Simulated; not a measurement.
# Hf4Si4Pd4, r2SCAN: a self-consistent calculation at fixed positions

Program: an electronic-structure code (development build), plane waves with its own PAW datasets. The cell is strained, with displaced atoms. It was generated, and needn't be a real material.

## Input

Lengths are in Å, energies in eV and positions fractional. Keys for the starting density, mixing and convergence are left out.

```yaml
crystal:
  lattice:
    - [6.677506, 0.022675, -0.070086]
    - [0.01337, 3.913911, 0.070763]
    - [-0.0807, 0.138184, 7.643204]
  atoms:
    - { symbol: Hf, position: [0.007174, 0.250718, 0.188277] }
    - { symbol: Hf, position: [0.478019, 0.723957, 0.688773] }
    - { symbol: Hf, position: [0.530883, 0.261278, 0.327442] }
    - { symbol: Hf, position: [0.972806, 0.758557, 0.815954] }
    - { symbol: Si, position: [0.772627, 0.22222, 0.6116] }
    - { symbol: Si, position: [0.716577, 0.742175, 0.155282] }
    - { symbol: Si, position: [0.275239, 0.251069, 0.865709] }
    - { symbol: Si, position: [0.229396, 0.769819, 0.380053] }
    - { symbol: Pd, position: [0.160678, 0.292489, 0.549972] }
    - { symbol: Pd, position: [0.37017, 0.773055, 0.055586] }
    - { symbol: Pd, position: [0.628934, 0.266788, 0.937088] }
    - { symbol: Pd, position: [0.857433, 0.71845, 0.431393] }
kpoints:
  mp_grid: { grid: [3, 5, 3], shift: [0.5, 0.0, 0.5] }
magnetization:
  spin_polarized: false
scf:
  occupations: { method: fermi_dirac, width: 0.1085 }
  lower_state_search: "off"
hamiltonian:
  pseudopotentials: { kind: paw }
  xc: r2scan
basis:
  ecutwfc: 500
```

## Result

- Free energy: -93441.5461 eV per cell, -7786.7955 eV per atom (its zero depends on the PAW datasets)
- Energy extrapolated to zero smearing: -93441.4865 eV per cell
- Valence electrons: 192
- k-points at the start of the run: 23
- Spin: not polarised

Electrons near each atom are the smooth valence density's integral over a sphere (radii in Å: Hf 1.40, Si 1.40, Pd 1.40). The spheres may overlap, only waves up to 11 Å⁻¹ are summed, and the values aren't ionic charges.

| Atom | Electrons |
|---|---|
| Hf 1 | 23.89 |
| Hf 2 | 23.95 |
| Hf 3 | 24.00 |
| Hf 4 | 23.82 |
| Si 5 | 3.72 |
| Si 6 | 3.91 |
| Si 7 | 3.78 |
| Si 8 | 3.78 |
| Pd 9 | 17.67 |
| Pd 10 | 17.59 |
| Pd 11 | 17.56 |
| Pd 12 | 17.76 |

Long-wave Fourier components of the smooth valence density, as the integral over the cell of the density times exp(-iG·r), in electrons:

| h k l | d, Å | Re | Im |
|---|---|---|---|
| 0 0 1 | 7.638 | -2.33 | -0.73 |
| 1 0 0 | 6.676 | -3.61 | 3.08 |
| 1 0 -1 | 5.080 | -5.32 | 4.59 |
| 1 0 1 | 4.975 | 2.23 | -2.26 |
| 0 1 0 | 3.912 | -9.09 | -0.12 |
| 0 0 2 | 3.819 | -13.6 | 6.77 |
| 0 1 1 | 3.534 | -38.2 | 0.96 |
| 0 1 -1 | 3.432 | 53.4 | 4.40 |
| 1 1 0 | 3.386 | 2.00 | -0.05 |
| 1 -1 0 | 3.364 | 1.24 | -2.10 |
| 1 0 -2 | 3.346 | 24.0 | -4.48 |
| 2 0 0 | 3.338 | 55.8 | 3.41 |
| 1 0 2 | 3.285 | -32.1 | -5.09 |
| 1 -1 -1 | 3.128 | -24.6 | -5.76 |

This state isn't known to be the ground state.
